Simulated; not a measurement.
# Ga2Ni2Y, PBE: a self-consistent calculation at fixed positions

Program: an electronic-structure code (development build), plane waves with its own PAW datasets. The cell is a known structure type with other elements put in, then strained and with its atoms displaced. It was generated, and needn't be a real material.

## Input

Lengths are in Å, energies in eV and positions fractional. Keys for the starting density, mixing and convergence are left out.

```yaml
crystal:
  lattice:
    - [0.002835, 3.904625, -0.036753]
    - [3.978691, 0.002835, 0.015049]
    - [1.972567, 1.998169, -4.852781]
  atoms:
    - { symbol: Ga, position: [0.384665, 0.330766, 0.300277] }
    - { symbol: Ga, position: [0.633006, 0.579037, 0.741247] }
    - { symbol: Ni, position: [0.775244, 0.245871, 0.476728] }
    - { symbol: Ni, position: [0.237878, 0.713235, 0.501617] }
    - { symbol: "Y", position: [0.021763, 0.966896, 0.038558] }
kpoints:
  mp_grid: { grid: [5, 5, 4], shift: [0.5, 0.5, 0.0] }
magnetization:
  spin_polarized: false
scf:
  occupations: { method: fermi_dirac, width: 0.0145 }
  lower_state_search: "off"
hamiltonian:
  pseudopotentials: { kind: paw }
  xc: pbe
basis:
  ecutwfc: 420
```

## Result

- Free energy: -23095.7183 eV per cell, -4619.1437 eV per atom (its zero depends on the PAW datasets)
- Energy extrapolated to zero smearing: -23095.7174 eV per cell
- Valence electrons: 73
- k-points at the start of the run: 51
- Spin: not polarised

Electrons near each atom are the smooth valence density's integral over a sphere (radii in Å: Ga 1.40, Ni 1.38, Y 1.40). The spheres may overlap, only waves up to 11 Å⁻¹ are summed, and the values aren't ionic charges.

| Atom | Electrons |
|---|---|
| Ga 1 | 13.00 |
| Ga 2 | 12.52 |
| Ni 3 | 18.22 |
| Ni 4 | 18.13 |
| Y 5 | 8.90 |

Long-wave Fourier components of the smooth valence density, as its integral over the cell times exp(-iG·r), in electrons:

| h k l | d, Å | Re | Im |
|---|---|---|---|
| 0 0 1 | 4.841 | -28.3 | -3.58 |
| 0 1 0 | 3.690 | -10.5 | -3.08 |
| 0 1 1 | 3.670 | -3.98 | -1.81 |
| 1 0 1 | 3.644 | -6.23 | -0.35 |
| 1 0 0 | 3.598 | -4.41 | -0.23 |
| 1 1 1 | 2.789 | -4.00 | -3.19 |
| 1 -1 0 | 2.784 | -4.99 | -2.99 |
| 0 1 -1 | 2.516 | 20.5 | 7.49 |
| 1 0 2 | 2.511 | 16.7 | -7.19 |
| 0 1 2 | 2.497 | 20.2 | -0.45 |
| 1 0 -1 | 2.465 | 12.5 | 1.93 |
| 1 -1 1 | 2.433 | 24.7 | -3.27 |
| 1 1 2 | 2.425 | 21.1 | 3.99 |
| 0 0 2 | 2.421 | 12.6 | 5.29 |

This state isn't known to be the ground state.
